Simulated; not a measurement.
# Sn, r2SCAN: a self-consistent calculation at fixed positions

Program: an electronic-structure code (development build), plane waves with its own PAW datasets. The system is an isolated atom, molecule or cluster in a periodic box.

## Input

Lengths are in Å, energies in eV and positions fractional. Keys for the starting density, mixing and convergence are left out.

```yaml
crystal:
  lattice:
    - [9.710134, 0.0, 0.0]
    - [0.0, 9.877437, 0.0]
    - [0.0, 0.0, 8.506679]
  atoms:
    - { symbol: Sn, position: [0.637667, 0.840284, 0.788035] }
kpoints:
  mp_grid: { grid: [1, 1, 1], shift: [0.0, 0.0, 0.0] }
magnetization:
  spin_polarized: false
scf:
  occupations: { method: methfessel_paxton, width: 0.2258 }
  lower_state_search: "off"
hamiltonian:
  pseudopotentials: { kind: paw }
  xc: r2scan
basis:
  ecutwfc: 500
```

## Result

- Free energy: -6034.4603 eV per cell, -6034.4603 eV per atom (its zero depends on the PAW datasets)
- Energy extrapolated to zero smearing: -6034.4182 eV per cell
- Valence electrons: 14
- k-points at the start of the run: 1
- Spin: not polarised

Electrons near each atom are the smooth valence density's integral over a sphere (radii in Å: Sn 1.40). The spheres may overlap, only waves up to 11 Å⁻¹ are summed, and the values aren't ionic charges.

| Atom | Electrons |
|---|---|
| Sn 1 | 11.95 |

Long-wave Fourier components of the smooth valence density, as its integral over the cell times exp(-iG·r), in electrons:

| h k l | d, Å | Re | Im |
|---|---|---|---|
| 0 1 0 | 9.877 | 7.03 | 11.0 |
| 1 0 0 | 9.710 | -8.47 | 9.94 |
| 0 0 1 | 8.507 | 3.04 | 12.5 |
| 1 1 0 | 6.925 | -12.2 | -1.70 |
| 1 -1 0 | 6.925 | 3.60 | 11.7 |
| 0 1 1 | 6.446 | -8.35 | 8.71 |
| 0 1 -1 | 6.446 | 11.4 | -3.89 |
| 1 0 1 | 6.399 | -10.8 | -5.42 |
| 1 0 -1 | 6.399 | 7.06 | 9.76 |
| 1 1 1 | 5.370 | -1.14 | -11.3 |
| 1 1 -1 | 5.370 | -4.19 | 10.6 |
| 1 -1 1 | 5.370 | -9.78 | 5.82 |
| 1 -1 -1 | 5.370 | 11.4 | -0.67 |
| 0 2 0 | 4.939 | -4.64 | 9.96 |

This state isn't known to be the ground state.
